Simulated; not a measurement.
# Sr2Cu2Sb2F2, r2SCAN with spin-orbit coupling: a self-consistent calculation at fixed positions

Program: an electronic-structure code (development build), plane waves with its own PAW datasets. The cell is a known structure type with other elements put in, at an estimated volume. It was generated, and needn't be a real material.

## Input

Lengths are in Å, energies in eV and positions fractional. Keys for the starting density, mixing and convergence are left out.

```yaml
crystal:
  lattice:
    - [4.344764, 0.0, 0.0]
    - [0.0, 4.344764, 0.0]
    - [0.0, 0.0, 9.241353]
  atoms:
    - { symbol: Sr, position: [0.25, 0.25, 0.35865] }
    - { symbol: Sr, position: [0.75, 0.75, 0.64135] }
    - { symbol: Cu, position: [0.25, 0.75, 0.0], spin: 1, spin_axis: [0.0, 0.0, 1.0] }
    - { symbol: Cu, position: [0.75, 0.25, 0.0], spin: 1, spin_axis: [0.0, 0.0, 1.0] }
    - { symbol: Sb, position: [0.25, 0.25, 0.81486] }
    - { symbol: Sb, position: [0.75, 0.75, 0.18514] }
    - { symbol: F, position: [0.25, 0.75, 0.5] }
    - { symbol: F, position: [0.75, 0.25, 0.5] }
kpoints:
  mp_grid: { grid: [4, 4, 2], shift: [0.5, 0.5, 0.5] }
magnetization:
  noncollinear: true
  spin_orbit: true
scf:
  occupations: { method: fermi_dirac, width: 0.0947 }
hamiltonian:
  pseudopotentials: { kind: paw_fr }
  xc: r2scan
basis:
  ecutwfc: 500
```

## Result

- Free energy: -34965.2658 eV per cell, -4370.6582 eV per atom (its zero depends on the PAW datasets)
- Energy extrapolated to zero smearing: -34965.2202 eV per cell
- Valence electrons: 102
- k-points at the start of the run: 3
- Spin: spinor wavefunctions, with every site's spin moment under 0.01 μB

Electrons near each atom are the smooth valence density's integral over a sphere (radii in Å: Sr 1.40, Cu 1.40, Sb 1.40, F 0.96). The spheres may overlap, only waves up to 11 Å⁻¹ are summed, and the values aren't ionic charges.

| Atom | Electrons |
|---|---|
| Sr 1 | 7.98 |
| Sr 2 | 7.98 |
| Cu 3 | 18.29 |
| Cu 4 | 18.29 |
| Sb 5 | 13.14 |
| Sb 6 | 13.14 |
| F 7 | 6.74 |
| F 8 | 6.74 |

Long-wave Fourier components of the smooth valence density, as its integral over the cell times exp(-iG·r), in electrons:

| h k l | d, Å | Re | Im |
|---|---|---|---|
| 0 0 1 | 9.241 | 23.0 | 0.00 |
| 0 0 2 | 4.621 | 27.6 | 0.00 |
| 0 1 1 | 3.932 | 10.5 | 0.00 |
| 0 1 -1 | 3.932 | -10.5 | 0.00 |
| 1 0 1 | 3.932 | 10.5 | 0.00 |
| 1 0 -1 | 3.932 | -10.5 | 0.00 |
| 0 1 2 | 3.165 | 23.0 | 0.00 |
| 0 1 -2 | 3.165 | -23.0 | 0.00 |
| 1 0 2 | 3.165 | 23.0 | 0.00 |
| 1 0 -2 | 3.165 | -23.0 | 0.00 |
| 0 0 3 | 3.080 | 9.70 | 0.00 |
| 1 1 0 | 3.072 | 13.0 | 0.00 |
| 1 -1 0 | 3.072 | -13.0 | 0.00 |
| 1 1 1 | 2.915 | 16.6 | 0.00 |

This state isn't known to be the ground state.
